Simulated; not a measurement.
# Sm2Ni2Al8, PBE: a self-consistent calculation at fixed positions

Program: an electronic-structure code (development build), plane waves with its own PAW datasets. The cell is strained, with displaced atoms. It was generated, and needn't be a real material.

## Input

Lengths are in Å, energies in eV and positions fractional. Keys for the starting density, mixing and convergence are left out.

```yaml
crystal:
  lattice:
    - [3.967531, 0.068095, 0.044171]
    - [1.854204, -7.627295, -0.228382]
    - [-0.071303, -0.212501, -6.669025]
  atoms:
    - { symbol: Sm, position: [0.365186, 0.249522, 0.744699] }
    - { symbol: Sm, position: [0.654806, 0.762371, 0.238885] }
    - { symbol: Ni, position: [0.770145, 0.54709, 0.746993] }
    - { symbol: Ni, position: [0.278563, 0.473216, 0.267589] }
    - { symbol: Al, position: [0.148209, 0.635833, 0.936463] }
    - { symbol: Al, position: [0.819886, 0.388304, 0.438057] }
    - { symbol: Al, position: [0.818255, 0.379269, 0.047215] }
    - { symbol: Al, position: [0.226884, 0.619155, 0.535604] }
    - { symbol: Al, position: [0.549323, 0.819948, 0.760155] }
    - { symbol: Al, position: [0.441297, 0.170803, 0.240483] }
    - { symbol: Al, position: [0.976826, 0.990155, 0.019022] }
    - { symbol: Al, position: [0.018096, 0.983492, 0.49201] }
kpoints:
  mp_grid: { grid: [5, 3, 3], shift: [0.0, 0.0, 0.0] }
magnetization:
  spin_polarized: false
scf:
  occupations: { method: fermi_dirac }
  lower_state_search: "off"
hamiltonian:
  pseudopotentials: { kind: paw }
  xc: pbe
basis:
  ecutwfc: 420
```

## Result

- Free energy: -32464.4953 eV per cell, -2705.3746 eV per atom (its zero depends on the PAW datasets)
- Energy extrapolated to zero smearing: -32463.7199 eV per cell
- Valence electrons: 92
- k-points at the start of the run: 23
- Spin: not polarised

Electrons near each atom are the smooth valence density's integral over a sphere (radii in Å: Sm 1.40, Ni 1.38, Al 1.40). The spheres may overlap, only waves up to 11 Å⁻¹ are summed, and the values aren't ionic charges.

| Atom | Electrons |
|---|---|
| Sm 1 | 13.80 |
| Sm 2 | 13.90 |
| Ni 3 | 18.28 |
| Ni 4 | 18.22 |
| Al 5 | 2.52 |
| Al 6 | 2.49 |
| Al 7 | 2.38 |
| Al 8 | 2.62 |
| Al 9 | 2.39 |
| Al 10 | 2.16 |
| Al 11 | 2.06 |
| Al 12 | 1.99 |

Long-wave Fourier components of the smooth valence density, as its integral over the cell times exp(-iG·r), in electrons:

| h k l | d, Å | Re | Im |
|---|---|---|---|
| 0 1 0 | 7.646 | -32.2 | 2.81 |
| 0 0 1 | 6.657 | -1.48 | -0.41 |
| 0 1 1 | 5.188 | 15.6 | 0.59 |
| 0 1 -1 | 4.869 | -10.4 | 2.16 |
| 1 0 0 | 3.869 | -11.9 | 0.98 |
| 0 2 0 | 3.823 | 6.67 | -1.54 |
| 1 1 0 | 3.808 | -21.1 | 3.07 |
| 0 2 1 | 3.411 | 11.8 | -2.29 |
| 1 0 -1 | 3.399 | 13.2 | -0.69 |
| 0 0 2 | 3.329 | -44.9 | 0.90 |
| 1 1 -1 | 3.310 | -17.1 | 3.37 |
| 1 1 1 | 3.300 | 15.9 | -6.65 |
| 1 0 1 | 3.295 | -12.6 | 5.76 |
| 0 2 -1 | 3.227 | -16.2 | 1.70 |

This state isn't known to be the ground state.
